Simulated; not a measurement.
# H2Li2W8Ni, r2SCAN: a self-consistent calculation at fixed positions

Program: an electronic-structure code (development build), plane waves with its own PAW datasets. The cell is a known structure type with other elements put in, at an estimated volume. It was generated, and needn't be a real material.

## Input

Lengths are in Å, energies in eV and positions fractional. Keys for the starting density, mixing and convergence are left out.

```yaml
crystal:
  lattice:
    - [5.469334, 0.0, 0.0]
    - [-2.683184, 5.638073, 0.0]
    - [0.168126, 2.436601, 6.034023]
  atoms:
    - { symbol: H, position: [0.2643, 0.5337, 0.6649] }
    - { symbol: H, position: [0.7357, 0.4663, 0.3351] }
    - { symbol: Li, position: [0.027, 0.072, 0.254] }
    - { symbol: Li, position: [0.973, 0.928, 0.746] }
    - { symbol: W, position: [0.9678, 0.2421, 0.9231] }
    - { symbol: W, position: [0.0322, 0.7579, 0.0769] }
    - { symbol: W, position: [0.5136, 0.7499, 0.81] }
    - { symbol: W, position: [0.4864, 0.2501, 0.19] }
    - { symbol: W, position: [0.5482, 0.7218, 0.3299] }
    - { symbol: W, position: [0.4518, 0.2782, 0.6701] }
    - { symbol: W, position: [0.0437, 0.7276, 0.543] }
    - { symbol: W, position: [0.9563, 0.2724, 0.457] }
    - { symbol: Ni, position: [0.5, 0.0, 0.0] }
kpoints:
  mp_grid: { grid: [4, 4, 3], shift: [0.0, 0.0, 0.0] }
magnetization:
  spin_polarized: false
scf:
  occupations: { method: fermi_dirac }
  lower_state_search: "off"
hamiltonian:
  pseudopotentials: { kind: paw }
  xc: r2scan
basis:
  ecutwfc: 500
```

## Result

- Free energy: -89448.0163 eV per cell, -6880.6166 eV per atom (its zero depends on the PAW datasets)
- Energy extrapolated to zero smearing: -89447.8278 eV per cell
- Valence electrons: 138
- k-points at the start of the run: 26
- Spin: not polarised

Electrons near each atom are the smooth valence density's integral over a sphere (radii in Å: H 0.66, Li 1.40, W 1.40, Ni 1.38). The spheres may overlap, only waves up to 11 Å⁻¹ are summed, and the values aren't ionic charges.

| Atom | Electrons |
|---|---|
| H 1 | 0.69 |
| H 2 | 0.69 |
| Li 3 | 4.63 |
| Li 4 | 4.63 |
| W 5 | 12.33 |
| W 6 | 12.33 |
| W 7 | 12.20 |
| W 8 | 12.20 |
| W 9 | 12.23 |
| W 10 | 12.23 |
| W 11 | 12.21 |
| W 12 | 12.21 |
| Ni 13 | 19.02 |

Long-wave Fourier components of the smooth valence density, as its integral over the cell times exp(-iG·r), in electrons:

| h k l | d, Å | Re | Im |
|---|---|---|---|
| 0 0 1 | 6.034 | 11.1 | 0.00 |
| 0 1 0 | 5.228 | 13.3 | 0.00 |
| 0 1 1 | 4.981 | 23.0 | 0.00 |
| 1 -1 0 | 4.846 | -11.6 | 0.00 |
| 1 0 0 | 4.844 | -11.4 | 0.00 |
| 1 0 1 | 4.198 | -11.2 | 0.00 |
| 1 -1 -1 | 4.095 | -6.97 | 0.00 |
| 1 -1 1 | 3.526 | -19.8 | 0.00 |
| 1 0 -1 | 3.462 | -17.1 | 0.00 |
| 0 1 -1 | 3.375 | 19.1 | 0.00 |
| 0 1 2 | 3.179 | 8.49 | 0.00 |
| 1 1 1 | 3.068 | -11.7 | 0.00 |
| 1 -2 -1 | 3.028 | -10.5 | 0.00 |
| 0 0 2 | 3.017 | 11.6 | 0.00 |

This state isn't known to be the ground state.
